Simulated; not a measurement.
# Si4Mo4Ir4, PBE: a self-consistent calculation at fixed positions

Program: an electronic-structure code (development build), plane waves with its own PAW datasets. The cell is a known structure type with other elements put in, then strained and with its atoms displaced. It was generated, and needn't be a real material.

## Input

Lengths are in Å, energies in eV and positions fractional. Keys for the starting density, mixing and convergence are left out.

```yaml
crystal:
  lattice:
    - [6.529574, 0.160738, -0.20608]
    - [0.090612, 3.513115, -0.109178]
    - [-0.237598, -0.223293, 7.392803]
  atoms:
    - { symbol: Si, position: [0.770131, 0.299869, 0.613295] }
    - { symbol: Si, position: [0.746294, 0.782137, 0.127144] }
    - { symbol: Si, position: [0.247663, 0.256441, 0.892034] }
    - { symbol: Si, position: [0.242183, 0.779474, 0.413152] }
    - { symbol: Mo, position: [0.005946, 0.278074, 0.156734] }
    - { symbol: Mo, position: [0.484688, 0.69484, 0.646996] }
    - { symbol: Mo, position: [0.528832, 0.261171, 0.319949] }
    - { symbol: Mo, position: [0.990465, 0.781214, 0.831144] }
    - { symbol: Ir, position: [0.147231, 0.303754, 0.569429] }
    - { symbol: Ir, position: [0.338282, 0.756066, 0.068652] }
    - { symbol: Ir, position: [0.649936, 0.240163, 0.944194] }
    - { symbol: Ir, position: [0.844415, 0.7496, 0.440837] }
kpoints:
  mp_grid: { grid: [3, 5, 3], shift: [0.5, 0.5, 0.0] }
magnetization:
  spin_polarized: false
scf:
  occupations: { method: fermi_dirac, width: 0.074 }
  lower_state_search: "off"
hamiltonian:
  pseudopotentials: { kind: paw }
  xc: pbe
basis:
  ecutwfc: 420
```

## Result

- Free energy: -70110.4606 eV per cell, -5842.5384 eV per atom (its zero depends on the PAW datasets)
- Energy extrapolated to zero smearing: -70110.3861 eV per cell
- Valence electrons: 140
- k-points at the start of the run: 23
- Spin: not polarised

Electrons near each atom are the smooth valence density's integral over a sphere (radii in Å: Si 1.40, Mo 1.40, Ir 1.40). The spheres may overlap, only waves up to 11 Å⁻¹ are summed, and the values aren't ionic charges.

| Atom | Electrons |
|---|---|
| Si 1 | 4.64 |
| Si 2 | 4.61 |
| Si 3 | 4.57 |
| Si 4 | 4.57 |
| Mo 5 | 12.78 |
| Mo 6 | 12.87 |
| Mo 7 | 12.71 |
| Mo 8 | 12.81 |
| Ir 9 | 16.61 |
| Ir 10 | 16.41 |
| Ir 11 | 16.34 |
| Ir 12 | 16.56 |

Long-wave Fourier components of the smooth valence density, as its integral over the cell times exp(-iG·r), in electrons:

| h k l | d, Å | Re | Im |
|---|---|---|---|
| 0 0 1 | 7.372 | -0.12 | -0.92 |
| 1 0 0 | 6.514 | 1.43 | 1.13 |
| 1 0 -1 | 5.037 | -8.83 | -3.58 |
| 1 0 1 | 4.739 | -4.19 | 1.69 |
| 0 0 2 | 3.686 | 17.8 | -5.12 |
| 0 1 0 | 3.505 | -6.17 | 0.18 |
| 1 0 -2 | 3.296 | 22.7 | -0.35 |
| 2 0 0 | 3.257 | 12.0 | -1.90 |
| 0 1 -1 | 3.240 | 14.6 | -2.00 |
| 1 1 0 | 3.150 | 2.91 | 3.62 |
| 1 0 2 | 3.127 | -22.1 | 0.51 |
| 0 1 1 | 3.096 | -1.70 | -4.13 |
| 2 0 -1 | 3.049 | -9.90 | -1.29 |
| 1 -1 0 | 3.027 | -1.33 | 2.15 |

This state isn't known to be the ground state.
